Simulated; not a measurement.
# As4Ag2Nd2, PBE: a self-consistent calculation at fixed positions

Program: an electronic-structure code (development build), plane waves with its own PAW datasets. The cell is strained, with displaced atoms. It was generated, and needn't be a real material.

## Input

Lengths are in Å, energies in eV and positions fractional. Keys for the starting density, mixing and convergence are left out.

```yaml
crystal:
  lattice:
    - [4.022283, -0.002148, -0.002965]
    - [-0.002169, 4.051659, 0.016342]
    - [-0.007761, 0.042357, 10.47688]
  atoms:
    - { symbol: As, position: [0.252077, 0.250827, 0.172723] }
    - { symbol: As, position: [0.7412, 0.768722, 0.825161] }
    - { symbol: Ag, position: [0.254729, 0.737354, 0.997682] }
    - { symbol: Ag, position: [0.760713, 0.246448, 0.997983] }
    - { symbol: Nd, position: [0.254947, 0.254124, 0.726639] }
    - { symbol: Nd, position: [0.755602, 0.75349, 0.270058] }
    - { symbol: As, position: [0.257561, 0.756703, 0.495659] }
    - { symbol: As, position: [0.739863, 0.23064, 0.505686] }
kpoints:
  mp_grid: { grid: [5, 5, 2], shift: [0.0, 0.0, 0.0] }
magnetization:
  spin_polarized: false
scf:
  occupations: { method: fermi_dirac }
  lower_state_search: "off"
hamiltonian:
  pseudopotentials: { kind: paw }
  xc: pbe
basis:
  ecutwfc: 420
```

## Result

- Free energy: -49270.6563 eV per cell, -6158.8320 eV per atom (its zero depends on the PAW datasets)
- Energy extrapolated to zero smearing: -49270.0695 eV per cell
- Valence electrons: 126
- k-points at the start of the run: 26
- Spin: not polarised

Electrons near each atom are the smooth valence density's integral over a sphere (radii in Å: As 1.40, Ag 1.40, Nd 1.40). The spheres may overlap, only waves up to 11 Å⁻¹ are summed, and the values aren't ionic charges.

| Atom | Electrons |
|---|---|
| As 1 | 14.15 |
| As 2 | 14.16 |
| Ag 3 | 18.19 |
| Ag 4 | 18.19 |
| Nd 5 | 11.54 |
| Nd 6 | 11.53 |
| As 7 | 13.94 |
| As 8 | 13.94 |

Long-wave Fourier components of the smooth valence density, as its integral over the cell times exp(-iG·r), in electrons:

| h k l | d, Å | Re | Im |
|---|---|---|---|
| 0 0 1 | 10.477 | 17.5 | 0.67 |
| 0 0 2 | 5.238 | 23.4 | 0.05 |
| 0 1 0 | 4.052 | 2.38 | -0.06 |
| 1 0 0 | 4.022 | -1.53 | -0.06 |
| 0 1 1 | 3.789 | -5.21 | 0.77 |
| 0 1 -1 | 3.769 | 1.03 | -1.00 |
| 1 0 -1 | 3.757 | 6.05 | 1.01 |
| 1 0 1 | 3.753 | -3.15 | -0.97 |
| 0 0 3 | 3.492 | -9.69 | 1.17 |
| 0 1 2 | 3.217 | -22.1 | 0.82 |
| 1 0 -2 | 3.192 | 19.3 | -0.14 |
| 0 1 -2 | 3.192 | 22.5 | -1.27 |
| 1 0 2 | 3.188 | -19.8 | -0.54 |
| 1 -1 0 | 2.856 | -12.2 | 4.53 |

This state isn't known to be the ground state.
